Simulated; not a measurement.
# Br4Au4, PBE: a self-consistent calculation at fixed positions

Program: an electronic-structure code (development build), plane waves with its own PAW datasets. The cell is strained, with displaced atoms. It was generated, and needn't be a real material.

## Input

Lengths are in Å, energies in eV and positions fractional. Keys for the starting density, mixing and convergence are left out.

```yaml
crystal:
  lattice:
    - [4.40271, 0.045246, 0.023042]
    - [0.045246, 4.407532, 0.014141]
    - [0.065147, 0.039981, 12.366743]
  atoms:
    - { symbol: Br, position: [0.241463, 0.250279, 0.15749] }
    - { symbol: Br, position: [0.265491, 0.245794, 0.660097] }
    - { symbol: Br, position: [0.75588, 0.734676, 0.342348] }
    - { symbol: Br, position: [0.753186, 0.738488, 0.845218] }
    - { symbol: Au, position: [0.006125, 0.002512, 0.006011] }
    - { symbol: Au, position: [0.487909, 0.990354, 0.500422] }
    - { symbol: Au, position: [0.506914, 0.509528, 0.002559] }
    - { symbol: Au, position: [0.013515, 0.510381, 0.502835] }
kpoints:
  mp_grid: { grid: [4, 4, 2], shift: [0.0, 0.0, 0.5] }
magnetization:
  spin_polarized: false
scf:
  occupations: { method: fermi_dirac }
  lower_state_search: "off"
hamiltonian:
  pseudopotentials: { kind: paw }
  xc: pbe
basis:
  ecutwfc: 420
```

## Result

- Free energy: -63730.9557 eV per cell, -7966.3695 eV per atom (its zero depends on the PAW datasets)
- Energy extrapolated to zero smearing: -63730.9557 eV per cell
- Valence electrons: 104
- k-points at the start of the run: 16
- Spin: not polarised

Electrons near each atom are the smooth valence density's integral over a sphere (radii in Å: Br 1.40, Au 1.40). The spheres may overlap, only waves up to 11 Å⁻¹ are summed, and the values aren't ionic charges.

| Atom | Electrons |
|---|---|
| Br 1 | 6.13 |
| Br 2 | 6.10 |
| Br 3 | 6.09 |
| Br 4 | 6.09 |
| Au 5 | 17.77 |
| Au 6 | 17.77 |
| Au 7 | 17.79 |
| Au 8 | 17.76 |

Long-wave Fourier components of the smooth valence density, as its integral over the cell times exp(-iG·r), in electrons:

| h k l | d, Å | Re | Im |
|---|---|---|---|
| 0 0 1 | 12.366 | 0.18 | -0.62 |
| 0 0 2 | 6.183 | 58.0 | -2.33 |
| 0 1 0 | 4.407 | -0.62 | 2.51 |
| 1 0 0 | 4.402 | 0.05 | -2.29 |
| 1 0 1 | 4.161 | 0.41 | 1.70 |
| 0 1 1 | 4.159 | 0.06 | -1.53 |
| 0 1 -1 | 4.143 | -0.06 | -0.83 |
| 1 0 -1 | 4.133 | 0.24 | 3.12 |
| 0 0 3 | 4.122 | 0.00 | -1.43 |
| 1 0 2 | 3.604 | -13.7 | -2.55 |
| 0 1 2 | 3.599 | -13.3 | 1.66 |
| 0 1 -2 | 3.578 | 13.6 | 3.35 |
| 1 0 -2 | 3.568 | 13.4 | -1.24 |
| 1 1 0 | 3.147 | -11.8 | -2.05 |

This state isn't known to be the ground state.
